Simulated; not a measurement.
# YTaBa2O6, PBE: a self-consistent calculation at fixed positions

Program: an electronic-structure code (development build), plane waves with its own PAW datasets. The cell is strained, with displaced atoms. It was generated, and needn't be a real material.

## Input

Lengths are in Å, energies in eV and positions fractional. Keys for the starting density, mixing and convergence are left out.

```yaml
crystal:
  lattice:
    - [0.002746, 4.246642, 4.247]
    - [4.242027, 0.00637, 4.243376]
    - [4.244548, 4.245539, 0.003849]
  atoms:
    - { symbol: "Y", position: [0.995028, 0.003895, 0.984989] }
    - { symbol: Ta, position: [0.49354, 0.507062, 0.498488] }
    - { symbol: Ba, position: [0.266132, 0.252809, 0.233738] }
    - { symbol: Ba, position: [0.755979, 0.753065, 0.737516] }
    - { symbol: O, position: [0.754045, 0.25921, 0.256752] }
    - { symbol: O, position: [0.281628, 0.726709, 0.244385] }
    - { symbol: O, position: [0.254825, 0.737152, 0.735624] }
    - { symbol: O, position: [0.757139, 0.255184, 0.718204] }
    - { symbol: O, position: [0.249299, 0.270707, 0.721789] }
    - { symbol: O, position: [0.735165, 0.754071, 0.248071] }
kpoints:
  mp_grid: { grid: [4, 4, 4], shift: [0.0, 0.5, 0.0] }
magnetization:
  spin_polarized: false
scf:
  occupations: { method: fermi_dirac }
  lower_state_search: "off"
hamiltonian:
  pseudopotentials: { kind: paw }
  xc: pbe
basis:
  ecutwfc: 420
```

## Result

- Free energy: -29101.2516 eV per cell, -2910.1252 eV per atom (its zero depends on the PAW datasets)
- Energy extrapolated to zero smearing: -29101.2516 eV per cell
- Valence electrons: 80
- k-points at the start of the run: 32
- Spin: not polarised

Electrons near each atom are the smooth valence density's integral over a sphere (radii in Å: Y 1.40, Ta 1.40, Ba 1.40, O 0.95). The spheres may overlap, only waves up to 11 Å⁻¹ are summed, and the values aren't ionic charges.

| Atom | Electrons |
|---|---|
| Y 1 | 9.27 |
| Ta 2 | 11.63 |
| Ba 3 | 7.36 |
| Ba 4 | 7.36 |
| O 5 | 5.69 |
| O 6 | 5.71 |
| O 7 | 5.74 |
| O 8 | 5.72 |
| O 9 | 5.71 |
| O 10 | 5.71 |

Long-wave Fourier components of the smooth valence density, as the integral over the cell of the density times exp(-iG·r), in electrons:

| h k l | d, Å | Re | Im |
|---|---|---|---|
| 1 1 1 | 4.904 | -3.78 | 0.64 |
| 1 0 0 | 4.900 | -3.34 | 0.02 |
| 0 0 1 | 4.898 | -4.02 | 0.40 |
| 0 1 0 | 4.894 | -3.90 | 0.17 |
| 1 1 0 | 4.243 | 15.5 | 0.44 |
| 1 0 1 | 4.243 | 15.4 | 2.66 |
| 0 1 1 | 4.242 | 15.4 | 1.06 |
| 2 1 1 | 3.003 | 9.50 | -0.05 |
| 1 1 2 | 3.002 | 9.61 | 1.42 |
| 1 2 1 | 3.000 | 9.57 | 0.99 |
| 1 0 -1 | 3.000 | 9.19 | -2.50 |
| 1 -1 0 | 2.998 | 9.62 | 3.63 |
| 0 1 -1 | 2.998 | 9.71 | 0.27 |
| 2 1 2 | 2.561 | -0.72 | 0.81 |

This state isn't known to be the ground state.
